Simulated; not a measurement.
# TmCu3B2, revPBE: a self-consistent calculation at fixed positions

Program: an electronic-structure code (development build), plane waves with its own PAW datasets. The cell is a known structure type with other elements put in, at an estimated volume. It was generated, and needn't be a real material.

## Input

Lengths are in Å, energies in eV and positions fractional. Keys for the starting density, mixing and convergence are left out.

```yaml
crystal:
  lattice:
    - [2.63999419, 4.57260429, 0.0]
    - [-2.63999419, 4.57260429, 0.0]
    - [0.0, 0.0, 3.00171178]
  atoms:
    - { symbol: Tm, position: [0.0, 0.0, 0.0], spin: 2, spin_axis: [0.0, 0.0, 1.0] }
    - { symbol: Cu, position: [0.5, 0.5, 0.5], spin: -1, spin_axis: [0.0, 0.0, 1.0] }
    - { symbol: Cu, position: [0.5, 0.0, 0.5], spin: 1, spin_axis: [0.0, 0.0, 1.0] }
    - { symbol: Cu, position: [0.0, 0.5, 0.5], spin: -1, spin_axis: [0.0, 0.0, 1.0] }
    - { symbol: B, position: [0.33333, 0.33334, 0.0] }
    - { symbol: B, position: [0.66667, 0.66666, 0.0] }
kpoints:
  mp_grid: { grid: [4, 4, 6], shift: [0.0, 0.0, 0.5] }
magnetization:
  noncollinear: true
  spin_orbit: false
scf:
  occupations: { method: fermi_dirac }
hamiltonian:
  pseudopotentials: { kind: paw }
  xc: revpbe
basis:
  ecutwfc: 420
```

## Result

- Free energy: -33119.4356 eV per cell, -5519.9059 eV per atom (its zero depends on the PAW datasets)
- Energy extrapolated to zero smearing: -33119.3074 eV per cell
- Valence electrons: 86
- k-points at the start of the run: 21
- Spin: spinor wavefunctions
- Total spin moment of the cell: about (0.0, 0.0, 1.3) μB

Electrons near each atom are the smooth valence density's integral over a sphere (radii in Å: Tm 1.40, Cu 1.40, B 1.15). The spheres may overlap, only waves up to 11 Å⁻¹ are summed, and the values aren't ionic charges. The spin moments are the program's own, under a smooth weight round each atom that overlaps its neighbours', so an atom can show some of a neighbour's spin and they needn't add up to the total.

| Atom | Electrons | Spin moment (x, y, z), μB |
|---|---|---|
| Tm 1 | 20.99 | 0.00, 0.00, 1.34 |
| Cu 2 | 19.08 | 0.00, 0.00, -0.01 |
| Cu 3 | 19.08 | 0.00, 0.00, -0.01 |
| Cu 4 | 19.08 | 0.00, 0.00, -0.01 |
| B 5 | 2.77 | 0.00, 0.00, 0.00 |
| B 6 | 2.77 | 0.00, 0.00, 0.00 |

Long-wave Fourier components of the smooth valence density, as its integral over the cell times exp(-iG·r), in electrons:

| h k l | d, Å | Re | Im |
|---|---|---|---|
| 1 0 0 | 4.573 | 0.13 | 0.00 |
| 1 1 0 | 4.573 | 0.13 | 0.00 |
| 0 1 0 | 4.573 | 0.13 | 0.00 |
| 0 0 1 | 3.002 | -25.1 | 0.00 |
| 2 1 0 | 2.640 | 2.92 | 0.00 |
| 1 -1 0 | 2.640 | 2.93 | 0.00 |
| 1 2 0 | 2.640 | 2.93 | 0.00 |
| 1 0 1 | 2.509 | 26.3 | 0.00 |
| 1 0 -1 | 2.509 | 26.3 | 0.00 |
| 1 1 1 | 2.509 | 26.3 | 0.00 |
| 1 1 -1 | 2.509 | 26.3 | 0.00 |
| 0 1 1 | 2.509 | 26.3 | 0.00 |
| 0 1 -1 | 2.509 | 26.3 | 0.00 |
| 2 0 0 | 2.286 | 49.7 | 0.00 |

This state isn't known to be the ground state. An open f shell has many self-consistent states, and a run often ends in a higher one.
